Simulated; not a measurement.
# GeMnNi2, r2SCAN: a self-consistent calculation at fixed positions

Program: an electronic-structure code (development build), plane waves with its own PAW datasets. The cell is a known structure type with other elements put in, at an estimated volume. It was generated, and needn't be a real material.

## Input

Lengths are in Å, energies in eV and positions fractional. Keys for the starting density, mixing and convergence are left out.

```yaml
crystal:
  lattice:
    - [0.0, 2.850664, 2.850664]
    - [2.850664, 0.0, 2.850664]
    - [2.850664, 2.850664, 0.0]
  atoms:
    - { symbol: Ge, position: [0.5, 0.5, 0.5] }
    - { symbol: Mn, position: [0.0, 0.0, 0.0] }
    - { symbol: Ni, position: [0.25, 0.25, 0.25] }
    - { symbol: Ni, position: [0.75, 0.75, 0.75] }
kpoints:
  mp_grid: { grid: [6, 6, 6], shift: [0.0, 0.0, 0.0] }
magnetization:
  spin_polarized: false
scf:
  occupations: { method: fermi_dirac }
  lower_state_search: "off"
hamiltonian:
  pseudopotentials: { kind: paw }
  xc: r2scan
basis:
  ecutwfc: 500
```

## Result

- Free energy: -19896.5998 eV per cell, -4974.1500 eV per atom (its zero depends on the PAW datasets)
- Energy extrapolated to zero smearing: -19896.4828 eV per cell
- Valence electrons: 65
- k-points at the start of the run: 16
- Spin: not polarised

Electrons near each atom are the smooth valence density's integral over a sphere (radii in Å: Ge 1.40, Mn 1.40, Ni 1.38). The spheres may overlap, only waves up to 11 Å⁻¹ are summed, and the values aren't ionic charges.

| Atom | Electrons |
|---|---|
| Ge 1 | 13.35 |
| Mn 2 | 14.68 |
| Ni 3 | 17.98 |
| Ni 4 | 17.98 |

Long-wave Fourier components of the smooth valence density, as the integral over the cell of the density times exp(-iG·r), in electrons:

| h k l | d, Å | Re | Im |
|---|---|---|---|
| 0 0 1 | 3.292 | 0.85 | 0.00 |
| 0 1 0 | 3.292 | 0.85 | 0.00 |
| 1 0 0 | 3.292 | 0.85 | 0.00 |
| 1 1 1 | 3.292 | 0.85 | 0.00 |
| 0 1 1 | 2.851 | -7.17 | 0.00 |
| 1 0 1 | 2.851 | -7.17 | 0.00 |
| 1 1 0 | 2.851 | -7.17 | 0.00 |
| 0 1 -1 | 2.016 | 35.9 | 0.00 |
| 1 0 -1 | 2.016 | 35.9 | 0.00 |
| 1 1 2 | 2.016 | 35.9 | 0.00 |
| 1 -1 0 | 2.016 | 35.9 | 0.00 |
| 1 2 1 | 2.016 | 35.9 | 0.00 |
| 2 1 1 | 2.016 | 35.9 | 0.00 |
| 0 1 2 | 1.719 | -0.11 | 0.00 |

This state isn't known to be the ground state. Spin polarisation was switched off, and a magnetic state may lie much lower.
